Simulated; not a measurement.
# Se4La2, r2SCAN: a self-consistent calculation at fixed positions

Program: an electronic-structure code (development build), plane waves with its own PAW datasets. The cell is a known structure type with other elements put in, then strained and with its atoms displaced. It was generated, and needn't be a real material.

## Input

Lengths are in Å, energies in eV and positions fractional. Keys for the starting density, mixing and convergence are left out.

```yaml
crystal:
  lattice:
    - [4.308955, 0.016969, -0.012184]
    - [0.016969, 4.307174, -0.007003]
    - [-0.024538, -0.014105, 8.681014]
  atoms:
    - { symbol: Se, position: [0.958433, 0.009218, 0.001626] }
    - { symbol: Se, position: [0.523595, 0.573729, 0.007376] }
    - { symbol: Se, position: [0.494509, 0.951598, 0.65223] }
    - { symbol: Se, position: [0.985148, 0.497246, 0.367528] }
    - { symbol: La, position: [0.494378, 0.979253, 0.29948] }
    - { symbol: La, position: [0.002273, 0.483209, 0.756976] }
kpoints:
  mp_grid: { grid: [4, 4, 2], shift: [0.5, 0.5, 0.0] }
magnetization:
  spin_polarized: false
scf:
  occupations: { method: fermi_dirac }
  lower_state_search: "off"
hamiltonian:
  pseudopotentials: { kind: paw }
  xc: r2scan
basis:
  ecutwfc: 500
```

## Result

- Free energy: -34453.0390 eV per cell, -5742.1732 eV per atom (its zero depends on the PAW datasets)
- Energy extrapolated to zero smearing: -34453.0065 eV per cell
- Valence electrons: 86
- k-points at the start of the run: 16
- Spin: not polarised

Electrons near each atom are the smooth valence density's integral over a sphere (radii in Å: Se 1.40, La 1.40). The spheres may overlap, only waves up to 11 Å⁻¹ are summed, and the values aren't ionic charges.

| Atom | Electrons |
|---|---|
| Se 1 | 14.98 |
| Se 2 | 14.98 |
| Se 3 | 15.11 |
| Se 4 | 15.12 |
| La 5 | 8.09 |
| La 6 | 8.13 |

Long-wave Fourier components of the smooth valence density, as its integral over the cell times exp(-iG·r), in electrons:

| h k l | d, Å | Re | Im |
|---|---|---|---|
| 0 0 1 | 8.681 | 8.82 | 0.79 |
| 0 0 2 | 4.340 | 8.97 | 3.49 |
| 1 0 0 | 4.309 | -0.31 | 5.76 |
| 0 1 0 | 4.307 | 0.70 | 8.97 |
| 1 0 -1 | 3.868 | -0.71 | 12.7 |
| 0 1 -1 | 3.863 | 2.58 | -6.15 |
| 0 1 1 | 3.853 | -0.82 | 11.2 |
| 1 0 1 | 3.851 | 1.77 | -3.63 |
| 1 0 -2 | 3.067 | 2.81 | -15.6 |
| 0 1 -2 | 3.062 | -4.08 | 21.5 |
| 1 1 0 | 3.058 | -9.74 | -10.1 |
| 0 1 2 | 3.052 | 2.96 | -15.2 |
| 1 0 2 | 3.049 | 0.60 | 24.8 |
| 1 -1 0 | 3.034 | -8.88 | 9.82 |

This state isn't known to be the ground state.
